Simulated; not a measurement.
# SiCo2Mn, PBE0: a self-consistent calculation at fixed positions

Program: an electronic-structure code (development build), plane waves with its own PAW datasets. The cell matches entry 1539797 of the Crystallography Open Database, at 0.980 times its volume per atom.

## Input

Lengths are in Å, energies in eV and positions fractional. Keys for the starting density, mixing and convergence are left out.

```yaml
crystal:
  lattice:
    - [0.0, 2.790663, 2.790663]
    - [2.790663, 0.0, 2.790663]
    - [2.790663, 2.790663, 0.0]
  atoms:
    - { symbol: Si, position: [0.5, 0.5, 0.5] }
    - { symbol: Co, position: [0.25, 0.25, 0.25] }
    - { symbol: Co, position: [0.75, 0.75, 0.75] }
    - { symbol: Mn, position: [0.0, 0.0, 0.0] }
kpoints:
  mp_grid: { grid: [3, 3, 3], shift: [0, 0, 0] }
magnetization:
  spin_polarized: false
scf:
  occupations: { method: fermi_dirac }
hamiltonian:
  pseudopotentials: { kind: paw }
  xc: pbe0
basis:
  ecutwfc: 420
```

## Result

The hybrid ran on the mesh above. Its free energy and density were then corrected to a 6×6×6 mesh, by adding the change that a PBE run showed between the two meshes.

- Free energy: -14779.4121 eV per cell, -3694.8530 eV per atom (its zero depends on the PAW datasets)
- Valence electrons: 53
- k-points at the start of the run: 4
- Spin: not polarised

Electrons near each atom are the smooth valence density's integral over a sphere (radii in Å: Si 1.40, Co 1.39, Mn 1.40). The spheres may overlap, only waves up to 11 Å⁻¹ are summed, and the values aren't ionic charges.

| Atom | Electrons |
|---|---|
| Si 1 | 3.80 |
| Co 2 | 17.24 |
| Co 3 | 17.24 |
| Mn 4 | 14.93 |

Long-wave Fourier components of the smooth valence density, as its integral over the cell times exp(-iG·r), in electrons:

| h k l | d, Å | Re | Im |
|---|---|---|---|
| 0 0 1 | 3.222 | 9.57 | 0.00 |
| 0 1 0 | 3.222 | 9.57 | 0.00 |
| 1 0 0 | 3.222 | 9.57 | 0.00 |
| 1 1 1 | 3.222 | 9.57 | 0.00 |
| 0 1 1 | 2.791 | -13.7 | 0.00 |
| 1 0 1 | 2.791 | -13.7 | 0.00 |
| 1 1 0 | 2.791 | -13.7 | 0.00 |
| 0 1 -1 | 1.973 | 26.2 | 0.00 |
| 1 0 -1 | 1.973 | 26.2 | 0.00 |
| 1 1 2 | 1.973 | 26.2 | 0.00 |
| 1 2 1 | 1.973 | 26.2 | 0.00 |
| 1 -1 0 | 1.973 | 26.2 | 0.00 |
| 2 1 1 | 1.973 | 26.2 | 0.00 |
| 0 1 2 | 1.683 | 6.23 | 0.00 |

This state isn't known to be the ground state.
